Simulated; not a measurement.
# MgYb, PBE: a self-consistent calculation at fixed positions

Program: an electronic-structure code (development build), plane waves with its own PAW datasets. The cell is a known structure type with other elements put in, at an estimated volume. It was generated, and needn't be a real material.

## Input

Lengths are in Å, energies in eV and positions fractional. Keys for the starting density, mixing and convergence are left out.

```yaml
crystal:
  lattice:
    - [3.698835, 0.0, 0.0]
    - [0.0, 3.698835, 0.0]
    - [0.0, 0.0, 3.698835]
  atoms:
    - { symbol: Mg, position: [0.5, 0.5, 0.5] }
    - { symbol: Yb, position: [0.0, 0.0, 0.0] }
kpoints:
  mp_grid: { grid: [5, 5, 5], shift: [0.0, 0.0, 0.0] }
magnetization:
  spin_polarized: false
scf:
  occupations: { method: fermi_dirac }
  lower_state_search: "off"
hamiltonian:
  pseudopotentials: { kind: paw }
  xc: pbe
basis:
  ecutwfc: 420
```

## Result

- Free energy: -15718.9562 eV per cell, -7859.4781 eV per atom (its zero depends on the PAW datasets)
- Energy extrapolated to zero smearing: -15718.9004 eV per cell
- Valence electrons: 34
- k-points at the start of the run: 10
- Spin: not polarised

Electrons near each atom are the smooth valence density's integral over a sphere (radii in Å: Mg 1.40, Yb 1.40). The spheres may overlap, only waves up to 11 Å⁻¹ are summed, and the values aren't ionic charges.

| Atom | Electrons |
|---|---|
| Mg 1 | 9.01 |
| Yb 2 | 22.05 |

Long-wave Fourier components of the smooth valence density, as its integral over the cell times exp(-iG·r), in electrons:

| h k l | d, Å | Re | Im |
|---|---|---|---|
| 0 0 1 | 3.699 | 10.5 | 0.00 |
| 0 1 0 | 3.699 | 10.5 | 0.00 |
| 1 0 0 | 3.699 | 10.5 | 0.00 |
| 0 1 1 | 2.615 | 21.7 | 0.00 |
| 0 1 -1 | 2.615 | 21.7 | 0.00 |
| 1 0 1 | 2.615 | 21.7 | 0.00 |
| 1 0 -1 | 2.615 | 21.7 | 0.00 |
| 1 1 0 | 2.615 | 21.7 | 0.00 |
| 1 -1 0 | 2.615 | 21.7 | 0.00 |
| 1 1 1 | 2.135 | 6.87 | 0.00 |
| 1 1 -1 | 2.135 | 6.87 | 0.00 |
| 1 -1 1 | 2.135 | 6.87 | 0.00 |
| 1 -1 -1 | 2.135 | 6.87 | 0.00 |
| 0 0 2 | 1.849 | 16.4 | 0.00 |

This state isn't known to be the ground state.
